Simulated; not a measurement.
# Rb2PdCl4, PBE: a self-consistent calculation at fixed positions

Program: an electronic-structure code (development build), plane waves with its own PAW datasets. The cell is a known structure type with other elements put in, then strained and with its atoms displaced. It was generated, and needn't be a real material.

## Input

Lengths are in Å, energies in eV and positions fractional. Keys for the starting density, mixing and convergence are left out.

```yaml
crystal:
  lattice:
    - [7.101453, -0.003871, 0.005541]
    - [-0.003871, 7.075674, -0.006538]
    - [0.003496, -0.004125, 4.462856]
  atoms:
    - { symbol: Rb, position: [0.994685, 0.48307, 0.534732] }
    - { symbol: Rb, position: [0.506476, 0.000731, 0.498652] }
    - { symbol: Pd, position: [0.000149, 0.01271, 0.992796] }
    - { symbol: Cl, position: [0.2252, 0.216868, 0.998447] }
    - { symbol: Cl, position: [0.795143, 0.207445, 0.994469] }
    - { symbol: Cl, position: [0.760681, 0.803492, 0.981033] }
    - { symbol: Cl, position: [0.202954, 0.797355, 0.006757] }
kpoints:
  mp_grid: { grid: [3, 3, 4], shift: [0.5, 0.0, 0.0] }
magnetization:
  spin_polarized: false
scf:
  occupations: { method: fermi_dirac }
  lower_state_search: "off"
hamiltonian:
  pseudopotentials: { kind: paw }
  xc: pbe
basis:
  ecutwfc: 420
```

## Result

- Free energy: -17833.6295 eV per cell, -2547.6614 eV per atom (its zero depends on the PAW datasets)
- Energy extrapolated to zero smearing: -17833.6295 eV per cell
- Valence electrons: 64
- k-points at the start of the run: 19
- Spin: not polarised

Electrons near each atom are the smooth valence density's integral over a sphere (radii in Å: Rb 1.40, Pd 1.40, Cl 1.28). The spheres may overlap, only waves up to 11 Å⁻¹ are summed, and the values aren't ionic charges.

| Atom | Electrons |
|---|---|
| Rb 1 | 7.45 |
| Rb 2 | 7.47 |
| Pd 3 | 18.20 |
| Cl 4 | 6.38 |
| Cl 5 | 6.58 |
| Cl 6 | 6.31 |
| Cl 7 | 6.43 |

Long-wave Fourier components of the smooth valence density, as its integral over the cell times exp(-iG·r), in electrons:

| h k l | d, Å | Re | Im |
|---|---|---|---|
| 1 0 0 | 7.101 | 21.4 | 0.62 |
| 0 1 0 | 7.076 | 23.3 | -2.38 |
| 1 -1 0 | 5.015 | 3.58 | 2.89 |
| 1 1 0 | 5.010 | 2.90 | -1.74 |
| 0 0 1 | 4.463 | 23.3 | 2.55 |
| 1 0 1 | 3.781 | 16.2 | 1.47 |
| 0 1 -1 | 3.778 | 18.0 | -0.30 |
| 1 0 -1 | 3.776 | 18.0 | -2.20 |
| 0 1 1 | 3.772 | 18.1 | -1.12 |
| 2 0 0 | 3.551 | 7.35 | -0.94 |
| 0 2 0 | 3.538 | 8.09 | 0.12 |
| 1 -1 1 | 3.338 | 22.4 | 1.30 |
| 1 1 -1 | 3.333 | 22.2 | 0.39 |
| 1 1 1 | 3.332 | 22.2 | -1.45 |

This state isn't known to be the ground state.
